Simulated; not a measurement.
# ScLu3B, a composed functional: a self-consistent calculation at fixed positions

Program: an electronic-structure code (development build), plane waves with its own PAW datasets. The cell is a known structure type with other elements put in, at an estimated volume. It was generated, and needn't be a real material.

## Input

Lengths are in Å, energies in eV and positions fractional. Keys for the starting density, mixing and convergence are left out.

```yaml
crystal:
  lattice:
    - [4.740564, 0.0, 0.0]
    - [0.0, 4.740564, 0.0]
    - [0.0, 0.0, 4.740564]
  atoms:
    - { symbol: Sc, position: [0.0, 0.0, 0.0] }
    - { symbol: Lu, position: [0.0, 0.5, 0.5] }
    - { symbol: Lu, position: [0.5, 0.0, 0.5] }
    - { symbol: Lu, position: [0.5, 0.5, 0.0] }
    - { symbol: B, position: [0.5, 0.5, 0.5] }
kpoints:
  mp_grid: { grid: [4, 4, 4], shift: [0.0, 0.0, 0.0] }
magnetization:
  spin_polarized: false
scf:
  occupations: { method: fermi_dirac, width: 0.0225 }
  lower_state_search: "off"
hamiltonian:
  pseudopotentials: { kind: paw }
  xc: { exchange: pbe, correlation: none }
basis:
  ecutwfc: 420
```

## Result

- Free energy: -46112.0694 eV per cell, -9222.4139 eV per atom (its zero depends on the PAW datasets)
- Energy extrapolated to zero smearing: -46112.0650 eV per cell
- Valence electrons: 89
- k-points at the start of the run: 10
- Spin: not polarised

Electrons near each atom are the smooth valence density's integral over a sphere (radii in Å: Sc 1.40, Lu 1.40, B 1.15). The spheres may overlap, only waves up to 11 Å⁻¹ are summed, and the values aren't ionic charges.

| Atom | Electrons |
|---|---|
| Sc 1 | 9.51 |
| Lu 2 | 23.10 |
| Lu 3 | 23.10 |
| Lu 4 | 23.10 |
| B 5 | 3.08 |

Long-wave Fourier components of the smooth valence density, as its integral over the cell times exp(-iG·r), in electrons:

| h k l | d, Å | Re | Im |
|---|---|---|---|
| 0 0 1 | 4.741 | -14.9 | 0.00 |
| 0 1 0 | 4.741 | -14.9 | 0.00 |
| 1 0 0 | 4.741 | -14.9 | 0.00 |
| 0 1 1 | 3.352 | -9.61 | 0.00 |
| 0 1 -1 | 3.352 | -9.61 | 0.00 |
| 1 0 1 | 3.352 | -9.61 | 0.00 |
| 1 0 -1 | 3.352 | -9.61 | 0.00 |
| 1 1 0 | 3.352 | -9.61 | 0.00 |
| 1 -1 0 | 3.352 | -9.61 | 0.00 |
| 1 1 1 | 2.737 | 53.0 | 0.00 |
| 1 1 -1 | 2.737 | 53.0 | 0.00 |
| 1 -1 1 | 2.737 | 53.0 | 0.00 |
| 1 -1 -1 | 2.737 | 53.0 | 0.00 |
| 0 0 2 | 2.370 | 50.0 | 0.00 |

This state isn't known to be the ground state.
